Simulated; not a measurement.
# Si2Ru2Tb2, r2SCAN: a self-consistent calculation at fixed positions

Program: an electronic-structure code (development build), plane waves with its own PAW datasets. The cell is a known structure type with other elements put in, then strained and with its atoms displaced. It was generated, and needn't be a real material.

## Input

Lengths are in Å, energies in eV and positions fractional. Keys for the starting density, mixing and convergence are left out.

```yaml
crystal:
  lattice:
    - [2.06466, 3.621266, -0.027039]
    - [-2.06519, 3.621572, -0.037736]
    - [0.018233, -0.063748, 7.182882]
  atoms:
    - { symbol: Si, position: [0.351167, 0.344493, 0.76465] }
    - { symbol: Si, position: [0.642579, 0.721671, 0.247245] }
    - { symbol: Ru, position: [0.37026, 0.355987, 0.227674] }
    - { symbol: Ru, position: [0.66488, 0.658247, 0.752847] }
    - { symbol: Tb, position: [0.001094, 0.030337, 0.975458] }
    - { symbol: Tb, position: [0.024498, 0.986302, 0.538306] }
kpoints:
  mp_grid: { grid: [5, 5, 3], shift: [0.0, 0.5, 0.0] }
magnetization:
  spin_polarized: false
scf:
  occupations: { method: fermi_dirac }
  lower_state_search: standard
hamiltonian:
  pseudopotentials: { kind: paw }
  xc: r2scan
basis:
  ecutwfc: 500
```

## Result

- Free energy: -32964.9872 eV per cell, -5494.1645 eV per atom (its zero depends on the PAW datasets)
- Energy extrapolated to zero smearing: -32964.8960 eV per cell
- Valence electrons: 78
- k-points at the start of the run: 38
- Spin: not polarised

Electrons near each atom are the smooth valence density's integral over a sphere (radii in Å: Si 1.40, Ru 1.40, Tb 1.40). The spheres may overlap, only waves up to 11 Å⁻¹ are summed, and the values aren't ionic charges.

| Atom | Electrons |
|---|---|
| Si 1 | 3.93 |
| Si 2 | 3.69 |
| Ru 3 | 15.38 |
| Ru 4 | 15.61 |
| Tb 5 | 17.06 |
| Tb 6 | 16.98 |

Long-wave Fourier components of the smooth valence density, as its integral over the cell times exp(-iG·r), in electrons:

| h k l | d, Å | Re | Im |
|---|---|---|---|
| 0 0 1 | 7.182 | 2.95 | 6.86 |
| 1 1 0 | 3.621 | 17.9 | -2.13 |
| 0 0 2 | 3.591 | -1.24 | -4.57 |
| 0 1 0 | 3.588 | 11.7 | -0.55 |
| 1 0 0 | 3.587 | 10.6 | -0.66 |
| 1 1 -1 | 3.257 | -18.2 | -2.36 |
| 0 1 -1 | 3.227 | 13.3 | -9.31 |
| 1 0 -1 | 3.215 | 13.0 | -5.81 |
| 1 1 1 | 3.210 | 17.4 | 1.94 |
| 1 0 1 | 3.204 | -14.6 | 7.33 |
| 0 1 1 | 3.193 | -15.2 | 0.53 |
| 1 1 -2 | 2.573 | 21.2 | -1.57 |
| 0 1 -2 | 2.555 | 29.0 | -1.36 |
| 1 0 -2 | 2.543 | 31.1 | -2.54 |

This state isn't known to be the ground state.
